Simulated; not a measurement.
# CeAgZn2, PBE +U: a self-consistent calculation at fixed positions

Program: an electronic-structure code (development build), plane waves with its own PAW datasets. The cell is a known structure type with other elements put in, then strained and with its atoms displaced. It was generated, and needn't be a real material.

## Input

Lengths are in Å, energies in eV and positions fractional. Keys for the starting density, mixing and convergence are left out.

```yaml
crystal:
  lattice:
    - [-0.070119, 3.783774, 3.571796]
    - [3.697576, -0.047989, 3.549665]
    - [3.600776, 3.664843, 0.048812]
  atoms:
    - { symbol: Ce, position: [0.530627, 0.575561, 0.439835] }
    - { symbol: Ag, position: [0.052673, 0.986753, 0.986295] }
    - { symbol: Zn, position: [0.224147, 0.271514, 0.207758] }
    - { symbol: Zn, position: [0.737531, 0.653116, 0.822224] }
kpoints:
  mp_grid: { grid: [4, 4, 5], shift: [0.0, 0.0, 0.5] }
magnetization:
  spin_polarized: true
scf:
  occupations: { method: fermi_dirac }
hamiltonian:
  pseudopotentials: { kind: paw }
  xc: pbe
  hubbard:
    projectors: all-electron-ortho-atomic
    sites: [{ species: Ce, l: f, u_eff: 4.2 }]
basis:
  ecutwfc: 420
```

## Result

- Free energy: -20803.4219 eV per cell, -5200.8555 eV per atom (its zero depends on the PAW datasets)
- Energy extrapolated to zero smearing: -20803.3819 eV per cell
- Valence electrons: 55
- k-points at the start of the run: 42
- Spin: collinear
- Total spin moment of the cell: about 1.1 μB

Electrons near each atom are the smooth valence density's integral over a sphere (radii in Å: Ce 1.40, Ag 1.40, Zn 1.40). The spheres may overlap, only waves up to 11 Å⁻¹ are summed, and the values aren't ionic charges. The spin moments are the program's own, from other spheres that don't overlap.

| Atom | Electrons | Spin moment, μB |
|---|---|---|
| Ce 1 | 9.33 | 0.97 |
| Ag 2 | 17.92 | 0.00 |
| Zn 3 | 11.07 | 0.01 |
| Zn 4 | 11.16 | 0.01 |

Eigenvalues of the Hubbard occupation matrices (spin up; spin down):

- Ce 1 4f: 0.00 0.00 0.00 0.01 0.01 0.01 0.99; 0.00 0.00 0.00 0.00 0.01 0.01 0.01

Long-wave Fourier components of the smooth valence density, as its integral over the cell times exp(-iG·r), in electrons:

| h k l | d, Å | Re | Im |
|---|---|---|---|
| 1 0 0 | 4.295 | 8.36 | -3.52 |
| 0 1 0 | 4.261 | 2.03 | 2.89 |
| 1 1 1 | 4.194 | 7.77 | -0.59 |
| 0 0 1 | 4.118 | 15.6 | -1.90 |
| 1 0 1 | 3.745 | 2.83 | -2.80 |
| 0 1 1 | 3.681 | 1.71 | -0.80 |
| 1 1 0 | 3.536 | 1.94 | -13.1 |
| 1 -1 0 | 2.686 | 28.4 | -5.30 |
| 2 1 1 | 2.597 | 27.1 | -1.11 |
| 1 1 2 | 2.568 | 28.3 | 1.82 |
| 1 2 1 | 2.560 | 26.0 | 3.71 |
| 0 1 -1 | 2.546 | 23.8 | 1.19 |
| 1 0 -1 | 2.540 | 26.8 | -3.08 |
| 2 0 1 | 2.282 | -0.29 | -6.21 |

This state isn't known to be the ground state. An open f shell has many self-consistent states, and a run often ends in a higher one.
